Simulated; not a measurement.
# KCd4Sb3, PBE: a self-consistent calculation at fixed positions

Program: an electronic-structure code (development build), plane waves with its own PAW datasets. The cell is a known structure type with other elements put in, at an estimated volume. It was generated, and needn't be a real material.

## Input

Lengths are in Å, energies in eV and positions fractional. Keys for the starting density, mixing and convergence are left out.

```yaml
crystal:
  lattice:
    - [4.567726, 0.0, 0.0]
    - [-2.283863, 3.955772, 0.0]
    - [-2.283863, 1.318591, 12.374294]
  atoms:
    - { symbol: K, position: [0.5, 0.5, 0.5] }
    - { symbol: Cd, position: [0.09027, 0.90973, 0.27081] }
    - { symbol: Cd, position: [0.90973, 0.09027, 0.72919] }
    - { symbol: Cd, position: [0.30177, 0.69823, 0.90531] }
    - { symbol: Cd, position: [0.69823, 0.30177, 0.09469] }
    - { symbol: Sb, position: [0.22904, 0.77096, 0.68712] }
    - { symbol: Sb, position: [0.77096, 0.22904, 0.31288] }
    - { symbol: Sb, position: [0.0, 0.0, 0.0] }
kpoints:
  mp_grid: { grid: [5, 5, 2], shift: [0.5, 0.5, 0.0] }
magnetization:
  spin_polarized: false
scf:
  occupations: { method: fermi_dirac }
  lower_state_search: "off"
hamiltonian:
  pseudopotentials: { kind: paw }
  xc: pbe
basis:
  ecutwfc: 420
```

## Result

- Free energy: -54009.8109 eV per cell, -6751.2264 eV per atom (its zero depends on the PAW datasets)
- Energy extrapolated to zero smearing: -54009.7994 eV per cell
- Valence electrons: 134
- k-points at the start of the run: 18
- Spin: not polarised

Electrons near each atom are the smooth valence density's integral over a sphere (radii in Å: K 1.40, Cd 1.40, Sb 1.40). The spheres may overlap, only waves up to 11 Å⁻¹ are summed, and the values aren't ionic charges.

| Atom | Electrons |
|---|---|
| K 1 | 7.85 |
| Cd 2 | 18.86 |
| Cd 3 | 18.86 |
| Cd 4 | 18.78 |
| Cd 5 | 18.78 |
| Sb 6 | 13.33 |
| Sb 7 | 13.33 |
| Sb 8 | 13.22 |

Long-wave Fourier components of the smooth valence density, as its integral over the cell times exp(-iG·r), in electrons:

| h k l | d, Å | Re | Im |
|---|---|---|---|
| 0 0 1 | 12.374 | 21.9 | 0.00 |
| 0 0 2 | 6.187 | -19.2 | 0.00 |
| 0 0 3 | 4.125 | 30.8 | 0.00 |
| 0 1 0 | 3.933 | 23.8 | 0.00 |
| 1 0 0 | 3.933 | 23.8 | 0.00 |
| 1 -1 -1 | 3.933 | 23.8 | 0.00 |
| 0 1 1 | 3.869 | -15.5 | 0.00 |
| 1 0 -1 | 3.869 | -15.5 | 0.00 |
| 1 -1 0 | 3.869 | -15.5 | 0.00 |
| 0 1 -1 | 3.639 | 22.6 | 0.00 |
| 1 0 1 | 3.639 | 22.6 | 0.00 |
| 1 -1 -2 | 3.639 | 22.6 | 0.00 |
| 0 1 2 | 3.491 | -40.9 | 0.00 |
| 1 0 -2 | 3.491 | -40.9 | 0.00 |

This state isn't known to be the ground state.
